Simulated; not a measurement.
# Ag2F7O, r2SCAN with spin-orbit coupling: a self-consistent calculation at fixed positions

Program: an electronic-structure code (development build), plane waves with its own PAW datasets. The cell is a crystal's, with a point defect. It was generated, and needn't be a real material.

## Input

Lengths are in Å, energies in eV and positions fractional. Keys for the starting density, mixing and convergence are left out.

```yaml
crystal:
  lattice:
    - [-0.016248, 4.576257, 2.770884]
    - [-0.058945, -4.619759, 2.84159]
    - [4.899088, 0.043803, -2.869359]
  atoms:
    - { symbol: Ag, position: [0.003199, 0.008995, 0.992971] }
    - { symbol: Ag, position: [0.754939, 0.250061, 0.497529] }
    - { symbol: F, position: [0.27273, 0.001298, 0.314728] }
    - { symbol: F, position: [0.69189, 0.953748, 0.675317] }
    - { symbol: F, position: [0.715047, 0.944536, 0.188644] }
    - { symbol: F, position: [0.753152, 0.539572, 0.817266] }
    - { symbol: F, position: [0.767883, 0.493096, 0.325038] }
    - { symbol: F, position: [0.157965, 0.436924, 0.679454] }
    - { symbol: F, position: [0.196219, 0.41026, 0.175046] }
    - { symbol: O, position: [0.247285, 0.025465, 0.831528] }
kpoints:
  mp_grid: { grid: [4, 4, 4], shift: [0.5, 0.0, 0.0] }
magnetization:
  noncollinear: true
  spin_orbit: true
scf:
  occupations: { method: cold, width: 0.0371 }
hamiltonian:
  pseudopotentials: { kind: paw_fr }
  xc: r2scan
basis:
  ecutwfc: 500
```

## Result

- Free energy: -21410.2514 eV per cell, -2141.0251 eV per atom (its zero depends on the PAW datasets)
- Energy extrapolated to zero smearing: -21410.2512 eV per cell
- Valence electrons: 93
- k-points at the start of the run: 32
- Spin: spinor wavefunctions, with every site's spin moment under 0.01 μB

Electrons near each atom are the smooth valence density's integral over a sphere (radii in Å: Ag 1.40, F 0.96, O 0.95). The spheres may overlap, only waves up to 11 Å⁻¹ are summed, and the values aren't ionic charges.

| Atom | Electrons |
|---|---|
| Ag 1 | 19.28 |
| Ag 2 | 19.07 |
| F 3 | 6.66 |
| F 4 | 6.68 |
| F 5 | 6.71 |
| F 6 | 6.68 |
| F 7 | 6.66 |
| F 8 | 6.74 |
| F 9 | 6.76 |
| O 10 | 5.45 |

Long-wave Fourier components of the smooth valence density, as its integral over the cell times exp(-iG·r), in electrons:

| h k l | d, Å | Re | Im |
|---|---|---|---|
| 0 0 1 | 4.860 | -0.54 | -0.83 |
| 1 -1 0 | 4.598 | 1.15 | 2.09 |
| 0 1 -1 | 4.367 | 16.5 | 15.1 |
| 1 0 -1 | 4.303 | 15.6 | -17.9 |
| 0 1 0 | 4.274 | 14.6 | -17.1 |
| 1 0 0 | 4.243 | 17.2 | 16.3 |
| 1 -1 1 | 3.355 | 28.2 | 1.10 |
| 1 -1 -1 | 3.325 | 30.3 | -1.02 |
| 1 1 -1 | 2.805 | 0.43 | 0.63 |
| 0 1 -2 | 2.724 | 12.4 | -11.8 |
| 1 0 -2 | 2.700 | 11.8 | 9.55 |
| 1 0 1 | 2.656 | 9.73 | -11.0 |
| 0 1 1 | 2.656 | 9.74 | 9.29 |
| 1 -2 1 | 2.622 | 9.79 | 12.1 |

A later search on this cell and these settings reached a state 80 meV per atom lower, so the state above isn't the ground state.
